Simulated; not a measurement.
# Cu4Si2Mg2S8, a composed functional: a self-consistent calculation at fixed positions

Program: an electronic-structure code (development build), plane waves with its own PAW datasets. The cell is a slab in vacuum. It was generated, and needn't be a real material.

## Input

Lengths are in Å, energies in eV and positions fractional. Keys for the starting density, mixing and convergence are left out.

```yaml
crystal:
  lattice:
    - [9.268215, 0.0, 0.0]
    - [0.161643, -7.721352, 0.0]
    - [0.0, 0.0, 20.385364]
  atoms:
    - { symbol: Cu, position: [0.539631, 0.240702, 0.16438], spin: 1.0 }
    - { symbol: Cu, position: [0.119333, 0.228062, 0.140704], spin: -1.0 }
    - { symbol: Cu, position: [0.527071, 0.742337, 0.16397], spin: 1.0 }
    - { symbol: Cu, position: [0.118502, 0.737682, 0.136393], spin: -1.0 }
    - { symbol: Si, position: [0.374612, 0.000313, 0.022182] }
    - { symbol: Si, position: [0.799912, 0.49847, 0.056406] }
    - { symbol: Mg, position: [0.783202, 0.003123, 0.062613] }
    - { symbol: Mg, position: [0.372685, 0.495236, 0.023849] }
    - { symbol: S, position: [0.3607, 0.239356, 0.084775] }
    - { symbol: S, position: [0.955281, 0.277561, 0.052354] }
    - { symbol: S, position: [0.331491, 0.780711, 0.090537] }
    - { symbol: S, position: [0.93746, 0.709533, 0.048559] }
    - { symbol: S, position: [0.687694, 0.985871, 0.168976] }
    - { symbol: S, position: [0.127852, 0.489105, 0.19701] }
    - { symbol: S, position: [0.07849, 0.988762, 0.203353] }
    - { symbol: S, position: [0.703097, 0.497051, 0.149906] }
kpoints:
  mp_grid: { grid: [2, 3, 1], shift: [0.0, 0.5, 0.0] }
magnetization:
  spin_polarized: true
scf:
  occupations: { method: fermi_dirac }
hamiltonian:
  pseudopotentials: { kind: paw }
  xc: { exchange: { b88: 0.4, slater: 0.6 }, correlation: lda }
basis:
  ecutwfc: 420
```

## Result

- Free energy: -38608.5566 eV per cell, -2413.0348 eV per atom (its zero depends on the PAW datasets)
- Energy extrapolated to zero smearing: -38608.3723 eV per cell
- Valence electrons: 152
- k-points at the start of the run: 4
- Spin: collinear
- Total spin moment of the cell: about -1.2 μB

Electrons near each atom are the smooth valence density's integral over a sphere (radii in Å: Cu 1.40, Si 1.40, Mg 1.40, S 1.32). The spheres may overlap, only waves up to 11 Å⁻¹ are summed, and the values aren't ionic charges. The spin moments are the program's own, from other spheres that don't overlap.

| Atom | Electrons | Spin moment, μB |
|---|---|---|
| Cu 1 | 18.30 | -0.01 |
| Cu 2 | 18.50 | -0.14 |
| Cu 3 | 18.26 | -0.02 |
| Cu 4 | 18.61 | -0.12 |
| Si 5 | 3.13 | 0.00 |
| Si 6 | 3.70 | 0.01 |
| Mg 7 | 8.82 | 0.00 |
| Mg 8 | 8.78 | 0.01 |
| S 9 | 5.43 | -0.01 |
| S 10 | 5.32 | -0.01 |
| S 11 | 5.44 | -0.01 |
| S 12 | 5.39 | 0.00 |
| S 13 | 5.24 | -0.04 |
| S 14 | 5.11 | -0.20 |
| S 15 | 5.07 | -0.32 |
| S 16 | 5.33 | 0.01 |

Long-wave Fourier components of the smooth valence density, as its integral over the cell times exp(-iG·r), in electrons:

| h k l | d, Å | Re | Im |
|---|---|---|---|
| 0 0 1 | 20.385 | 101 | -99.6 |
| 0 0 2 | 10.193 | -1.79 | -115 |
| 1 0 0 | 9.266 | -5.32 | -15.5 |
| 1 0 1 | 8.436 | -11.9 | -5.06 |
| 1 0 -1 | 8.436 | 8.57 | -15.3 |
| 0 1 0 | 7.721 | 0.55 | -0.16 |
| 0 1 1 | 7.221 | -1.33 | -2.97 |
| 0 1 -1 | 7.221 | -1.23 | 2.90 |
| 1 0 2 | 6.856 | -5.95 | 4.01 |
| 1 0 -2 | 6.856 | 18.2 | -2.69 |
| 0 0 3 | 6.795 | -64.0 | -49.7 |
| 0 1 2 | 6.155 | -4.23 | -2.69 |
| 0 1 -2 | 6.155 | -4.67 | 2.84 |
| 1 1 0 | 5.994 | 4.17 | 9.11 |

This state isn't known to be the ground state.
